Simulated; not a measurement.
# Ni2Rh2Br6, PBE: a self-consistent calculation at fixed positions

Program: an electronic-structure code (development build), plane waves with its own PAW datasets. The cell is a known structure type with other elements put in, at an estimated volume. It was generated, and needn't be a real material.

## Input

Lengths are in Å, energies in eV and positions fractional. Keys for the starting density, mixing and convergence are left out.

```yaml
crystal:
  lattice:
    - [3.405308, 5.898164, 0.0]
    - [-3.405308, 5.898164, 0.0]
    - [0.0, 0.0, 5.817323]
  atoms:
    - { symbol: Ni, position: [0.0, 0.0, 0.0] }
    - { symbol: Ni, position: [0.0, 0.0, 0.5] }
    - { symbol: Rh, position: [0.3333, 0.3334, 0.75] }
    - { symbol: Rh, position: [0.6666, 0.6667, 0.25] }
    - { symbol: Br, position: [0.157, 0.686, 0.25] }
    - { symbol: Br, position: [0.314, 0.843, 0.75] }
    - { symbol: Br, position: [0.157, 0.157, 0.25] }
    - { symbol: Br, position: [0.843, 0.314, 0.75] }
    - { symbol: Br, position: [0.686, 0.157, 0.25] }
    - { symbol: Br, position: [0.843, 0.843, 0.75] }
kpoints:
  mp_grid: { grid: [3, 3, 3], shift: [0.0, 0.0, 0.0] }
magnetization:
  spin_polarized: false
scf:
  occupations: { method: fermi_dirac }
  lower_state_search: "off"
hamiltonian:
  pseudopotentials: { kind: paw }
  xc: pbe
basis:
  ecutwfc: 420
```

## Result

- Free energy: -41178.3525 eV per cell, -4117.8352 eV per atom (its zero depends on the PAW datasets)
- Energy extrapolated to zero smearing: -41177.9926 eV per cell
- Valence electrons: 112
- k-points at the start of the run: 8
- Spin: not polarised

Electrons near each atom are the smooth valence density's integral over a sphere (radii in Å: Ni 1.38, Rh 1.40, Br 1.40). The spheres may overlap, only waves up to 11 Å⁻¹ are summed, and the values aren't ionic charges.

| Atom | Electrons |
|---|---|
| Ni 1 | 18.02 |
| Ni 2 | 18.02 |
| Rh 3 | 15.62 |
| Rh 4 | 15.62 |
| Br 5 | 6.13 |
| Br 6 | 6.13 |
| Br 7 | 6.13 |
| Br 8 | 6.13 |
| Br 9 | 6.13 |
| Br 10 | 6.13 |

Long-wave Fourier components of the smooth valence density, as its integral over the cell times exp(-iG·r), in electrons:

| h k l | d, Å | Re | Im |
|---|---|---|---|
| 0 1 0 | 5.898 | 26.0 | 0.00 |
| 1 0 0 | 5.898 | 26.0 | 0.00 |
| 1 1 0 | 5.898 | 26.0 | 0.00 |
| 0 1 1 | 4.142 | 16.2 | -0.01 |
| 0 1 -1 | 4.142 | -16.2 | 0.01 |
| 1 0 1 | 4.142 | 16.2 | 0.01 |
| 1 0 -1 | 4.142 | -16.2 | -0.01 |
| 1 1 1 | 4.142 | -16.2 | 0.00 |
| 1 1 -1 | 4.142 | 16.2 | 0.00 |
| 1 -1 0 | 3.405 | 45.3 | 0.01 |
| 1 2 0 | 3.405 | 45.3 | -0.01 |
| 2 1 0 | 3.405 | 45.3 | 0.01 |
| 0 2 0 | 2.949 | 8.31 | 0.01 |
| 2 0 0 | 2.949 | 8.31 | -0.01 |

This state isn't known to be the ground state.
